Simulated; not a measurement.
# B2, r2SCAN: a self-consistent calculation at fixed positions

Program: an electronic-structure code (development build), plane waves with its own PAW datasets. The system is an isolated atom, molecule or cluster in a periodic box.

## Input

Lengths are in Å, energies in eV and positions fractional. Keys for the starting density, mixing and convergence are left out.

```yaml
crystal:
  lattice:
    - [10.280627, 0.0, 0.0]
    - [0.0, 10.068785, 0.0]
    - [0.0, 0.0, 10.884556]
  atoms:
    - { symbol: B, position: [0.984606, 0.688024, 0.65801] }
    - { symbol: B, position: [0.129756, 0.773605, 0.728963] }
kpoints:
  mp_grid: { grid: [1, 1, 1], shift: [0.0, 0.0, 0.0] }
magnetization:
  spin_polarized: false
scf:
  occupations: { method: fermi_dirac }
  lower_state_search: "off"
hamiltonian:
  pseudopotentials: { kind: paw }
  xc: r2scan
basis:
  ecutwfc: 500
```

## Result

- Free energy: -302.6216 eV per cell, -151.3108 eV per atom (its zero depends on the PAW datasets)
- Energy extrapolated to zero smearing: -302.4307 eV per cell
- Valence electrons: 6
- k-points at the start of the run: 1
- Spin: not polarised

Electrons near each atom are the smooth valence density's integral over a sphere (radii in Å: B 1.15). The spheres may overlap, only waves up to 11 Å⁻¹ are summed, and the values aren't ionic charges.

| Atom | Electrons |
|---|---|
| B 1 | 2.08 |
| B 2 | 2.08 |

Long-wave Fourier components of the smooth valence density, as its integral over the cell times exp(-iG·r), in electrons:

| h k l | d, Å | Re | Im |
|---|---|---|---|
| 0 0 1 | 10.885 | -1.88 | 5.08 |
| 1 0 0 | 10.281 | 4.60 | -1.73 |
| 0 1 0 | 10.069 | -0.64 | 5.24 |
| 1 0 1 | 7.474 | 0.02 | 3.91 |
| 1 0 -1 | 7.474 | -3.26 | -3.76 |
| 0 1 1 | 7.391 | -3.96 | -2.04 |
| 0 1 -1 | 7.391 | 4.96 | -1.18 |
| 1 1 0 | 7.193 | 0.88 | 3.60 |
| 1 -1 0 | 7.193 | -2.29 | -4.40 |
| 1 1 1 | 6.001 | -2.63 | -0.31 |
| 1 1 -1 | 6.001 | 3.39 | -2.29 |
| 1 -1 1 | 6.001 | 4.26 | -0.53 |
| 1 -1 -1 | 6.001 | -3.16 | 3.49 |
| 0 0 2 | 5.442 | -3.04 | -2.61 |

This state isn't known to be the ground state.
